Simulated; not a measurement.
# Mo11NaP4, a composed functional: a self-consistent calculation at fixed positions

Program: an electronic-structure code (development build), plane waves with its own PAW datasets. The cell is a crystal's, with a point defect. It was generated, and needn't be a real material.

## Input

Lengths are in Å, energies in eV and positions fractional. Keys for the starting density, mixing and convergence are left out.

```yaml
crystal:
  lattice:
    - [-0.06692, -0.022998, 4.7669]
    - [4.819329, -4.857898, 2.338877]
    - [4.936991, 4.908641, -2.474704]
  atoms:
    - { symbol: Mo, position: [0.381252, 0.008748, 0.193945] }
    - { symbol: Mo, position: [0.647559, 0.177362, 0.010679] }
    - { symbol: Mo, position: [0.169764, 0.991714, 0.837386] }
    - { symbol: Mo, position: [0.796378, 0.813692, 0.99116] }
    - { symbol: Mo, position: [0.54992, 0.011056, 0.586812] }
    - { symbol: Mo, position: [0.436607, 0.58615, 0.021867] }
    - { symbol: Na, position: [0.007918, 0.978016, 0.410912] }
    - { symbol: Mo, position: [0.072741, 0.394073, 0.994853] }
    - { symbol: Mo, position: [0.52056, 0.350121, 0.35673] }
    - { symbol: Mo, position: [0.080286, 0.373692, 0.639663] }
    - { symbol: Mo, position: [0.499188, 0.651904, 0.620593] }
    - { symbol: Mo, position: [0.836284, 0.664069, 0.357372] }
    - { symbol: P, position: [0.992117, 0.306676, 0.314838] }
    - { symbol: P, position: [0.667994, 0.310501, 0.682581] }
    - { symbol: P, position: [0.009568, 0.688936, 0.726366] }
    - { symbol: P, position: [0.283496, 0.715775, 0.271322] }
kpoints:
  mp_grid: { grid: [4, 3, 3], shift: [0.5, 0.5, 0.5] }
magnetization:
  spin_polarized: false
scf:
  occupations: { method: fermi_dirac }
  lower_state_search: "off"
hamiltonian:
  pseudopotentials: { kind: paw }
  xc: { exchange: { rpw86: 0.38, pbe: 0.62 }, correlation: lyp }
total_charge: 2
basis:
  ecutwfc: 420
```

## Result

- Free energy: -59235.2556 eV per cell, -3702.2035 eV per atom (its zero depends on the PAW datasets)
- Energy extrapolated to zero smearing: -59235.0813 eV per cell
- Valence electrons: 181
- k-points at the start of the run: 18
- Spin: not polarised

Electrons near each atom are the smooth valence density's integral over a sphere (radii in Å: Mo 1.40, Na 1.40, P 1.39). The spheres may overlap, only waves up to 11 Å⁻¹ are summed, and the values aren't ionic charges.

| Atom | Electrons |
|---|---|
| Mo 1 | 12.90 |
| Mo 2 | 12.79 |
| Mo 3 | 12.74 |
| Mo 4 | 12.88 |
| Mo 5 | 12.71 |
| Mo 6 | 13.06 |
| Na 7 | 9.10 |
| Mo 8 | 12.84 |
| Mo 9 | 13.08 |
| Mo 10 | 13.22 |
| Mo 11 | 12.94 |
| Mo 12 | 12.89 |
| P 13 | 5.32 |
| P 14 | 5.50 |
| P 15 | 5.53 |
| P 16 | 5.53 |

Long-wave Fourier components of the smooth valence density, as its integral over the cell times exp(-iG·r), in electrons:

| h k l | d, Å | Re | Im |
|---|---|---|---|
| 0 0 1 | 6.928 | 5.57 | -1.90 |
| 0 1 0 | 6.858 | 0.47 | 1.33 |
| 0 1 1 | 4.877 | 3.19 | -1.15 |
| 0 1 -1 | 4.871 | 3.02 | -1.37 |
| 1 0 -1 | 4.330 | -3.36 | -11.6 |
| 1 1 -1 | 4.297 | -6.40 | 6.15 |
| 1 0 0 | 4.265 | -10.5 | 1.15 |
| 1 1 0 | 4.235 | -10.5 | -2.05 |
| 0 0 2 | 3.464 | 18.6 | -1.91 |
| 0 2 0 | 3.429 | 10.6 | 2.43 |
| 1 0 -2 | 3.272 | 1.84 | -7.08 |
| 1 1 -2 | 3.257 | 7.00 | 0.44 |
| 1 -1 -1 | 3.244 | 13.6 | 9.23 |
| 1 -1 0 | 3.215 | 3.41 | 0.32 |

This state isn't known to be the ground state.
